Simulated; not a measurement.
# Ti2F2O2, HSE06: a self-consistent calculation at fixed positions

Program: an electronic-structure code (development build), plane waves with its own PAW datasets. The cell is a known structure type with other elements put in, at an estimated volume. It was generated, and needn't be a real material.

## Input

Lengths are in Å, energies in eV and positions fractional. Keys for the starting density, mixing and convergence are left out.

```yaml
crystal:
  lattice:
    - [3.21941167, 0.0, 0.0]
    - [0.0, 3.21941167, 0.0]
    - [0.0, 0.0, 5.3433995]
  atoms:
    - { symbol: Ti, position: [0.0, 0.5, 0.2077], spin: 1.0 }
    - { symbol: Ti, position: [0.5, 0.0, 0.7923], spin: -1.0 }
    - { symbol: F, position: [0.0, 0.5, 0.6524] }
    - { symbol: F, position: [0.5, 0.0, 0.3476] }
    - { symbol: O, position: [0.0, 0.0, 0.0] }
    - { symbol: O, position: [0.5, 0.5, 0.0] }
kpoints:
  mp_grid: { grid: [6, 6, 4], shift: [0, 0, 0] }
magnetization:
  spin_polarized: true
scf:
  occupations: { method: gaussian, width: 0.0191 }
hamiltonian:
  pseudopotentials: { kind: paw }
  xc: hse06
basis:
  ecutwfc: 420
```

## Result

- Free energy: -7754.6238 eV per cell, -1292.4373 eV per atom (its zero depends on the PAW datasets)
- Energy extrapolated to zero smearing: -7754.6238 eV per cell
- Valence electrons: 50
- k-points at the start of the run: 30
- Spin: collinear
- Total spin moment of the cell: about 0.0 μB

Electrons near each atom are the smooth valence density's integral over a sphere (radii in Å: Ti 1.40, F 0.96, O 0.95). The spheres may overlap, only waves up to 11 Å⁻¹ are summed, and the values aren't ionic charges. The spin moments are the program's own, from other spheres that don't overlap.

| Atom | Electrons | Spin moment, μB |
|---|---|---|
| Ti 1 | 11.61 | 0.72 |
| Ti 2 | 11.61 | -0.72 |
| F 3 | 6.78 | 0.02 |
| F 4 | 6.78 | -0.02 |
| O 5 | 5.96 | 0.00 |
| O 6 | 5.96 | 0.00 |

Long-wave Fourier components of the smooth valence density, as the integral over the cell of the density times exp(-iG·r), in electrons:

| h k l | d, Å | Re | Im |
|---|---|---|---|
| 0 0 1 | 5.343 | 8.98 | 0.00 |
| 0 1 1 | 2.758 | 0.00 | 4.52 |
| 0 1 -1 | 2.758 | 0.00 | -4.52 |
| 1 0 1 | 2.758 | 0.00 | -4.52 |
| 1 0 -1 | 2.758 | 0.00 | 4.52 |
| 0 0 2 | 2.672 | -6.17 | 0.00 |
| 1 1 0 | 2.276 | -13.4 | 0.00 |
| 1 -1 0 | 2.276 | -13.4 | 0.00 |
| 1 1 1 | 2.094 | 8.79 | 0.00 |
| 1 1 -1 | 2.094 | 8.79 | 0.00 |
| 1 -1 1 | 2.094 | 8.79 | 0.00 |
| 1 -1 -1 | 2.094 | 8.79 | 0.00 |
| 0 1 2 | 2.056 | 0.00 | 12.9 |
| 0 1 -2 | 2.056 | 0.00 | -12.9 |

This state isn't known to be the ground state. A hybrid can settle in a wrong state on a partly filled d or f shell, so these values are doubtful.
